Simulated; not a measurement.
# Te4Pr5, r2SCAN +U: a self-consistent calculation at fixed positions

Program: an electronic-structure code (development build), plane waves with its own PAW datasets. The cell is a known structure type with other elements put in, at an estimated volume. It was generated, and needn't be a real material.

## Input

Lengths are in Å, energies in eV and positions fractional. Keys for the starting density, mixing and convergence are left out.

```yaml
crystal:
  lattice:
    - [0.0, 0.0, 4.26419627]
    - [5.74513353, -5.74513353, 2.13209814]
    - [5.74513353, 5.74513353, -2.13209814]
  atoms:
    - { symbol: Te, position: [0.2797, 0.7792, 0.3386] }
    - { symbol: Te, position: [0.0589, 0.6614, 0.7792] }
    - { symbol: Te, position: [0.7203, 0.2208, 0.6614] }
    - { symbol: Te, position: [0.9411, 0.3386, 0.2208] }
    - { symbol: Pr, position: [0.0, 0.0, 0.0], spin: 2.0 }
    - { symbol: Pr, position: [0.3752, 0.9392, 0.6896], spin: 2.0 }
    - { symbol: Pr, position: [0.3144, 0.3104, 0.9392], spin: 2.0 }
    - { symbol: Pr, position: [0.6248, 0.0608, 0.3104], spin: 2.0 }
    - { symbol: Pr, position: [0.6856, 0.6896, 0.0608], spin: 2.0 }
kpoints:
  mp_grid: { grid: [5, 3, 3], shift: [0.5, 0.0, 0.0] }
magnetization:
  spin_polarized: true
scf:
  occupations: { method: fermi_dirac }
hamiltonian:
  pseudopotentials: { kind: paw }
  xc: r2scan
  hubbard:
    projectors: all-electron-ortho-atomic
    sites: [{ species: Pr, l: f, u: 7.05, j: 0.68 }]
basis:
  ecutwfc: 500
```

## Result

- Free energy: -62732.9543 eV per cell, -6970.3283 eV per atom (its zero depends on the PAW datasets)
- Energy extrapolated to zero smearing: -62732.8806 eV per cell
- Valence electrons: 129
- k-points at the start of the run: 23
- Spin: collinear
- Total spin moment of the cell: about 15.1 μB

Electrons near each atom are the smooth valence density's integral over a sphere (radii in Å: Te 1.40, Pr 1.40). The spheres may overlap, only waves up to 11 Å⁻¹ are summed, and the values aren't ionic charges. The spin moments are the program's own, from other spheres that don't overlap.

| Atom | Electrons | Spin moment, μB |
|---|---|---|
| Te 1 | 14.29 | -0.03 |
| Te 2 | 14.29 | -0.02 |
| Te 3 | 14.29 | -0.03 |
| Te 4 | 14.29 | -0.02 |
| Pr 5 | 10.67 | 2.77 |
| Pr 6 | 10.49 | 2.42 |
| Pr 7 | 10.48 | 2.41 |
| Pr 8 | 10.49 | 2.42 |
| Pr 9 | 10.48 | 2.41 |

Long-wave Fourier components of the smooth valence density, as its integral over the cell times exp(-iG·r), in electrons:

| h k l | d, Å | Re | Im |
|---|---|---|---|
| 0 0 1 | 8.125 | 13.8 | 0.00 |
| 0 1 0 | 8.125 | 13.8 | 0.00 |
| 0 1 1 | 5.745 | -8.71 | 0.00 |
| 0 1 -1 | 5.745 | -8.72 | 0.00 |
| 0 0 2 | 4.062 | -24.3 | 0.00 |
| 0 2 0 | 4.062 | -24.3 | 0.00 |
| 1 1 -1 | 3.998 | 8.00 | 0.00 |
| 1 0 -1 | 3.998 | 8.01 | 0.00 |
| 1 1 0 | 3.998 | 8.00 | 0.00 |
| 1 0 0 | 3.998 | 8.01 | 0.00 |
| 0 1 2 | 3.634 | -10.6 | 0.00 |
| 0 1 -2 | 3.634 | 16.3 | 0.00 |
| 0 2 1 | 3.634 | 16.3 | 0.00 |
| 0 2 -1 | 3.634 | -10.6 | 0.00 |

This state isn't known to be the ground state. An open f shell has many self-consistent states, and a run often ends in a higher one.
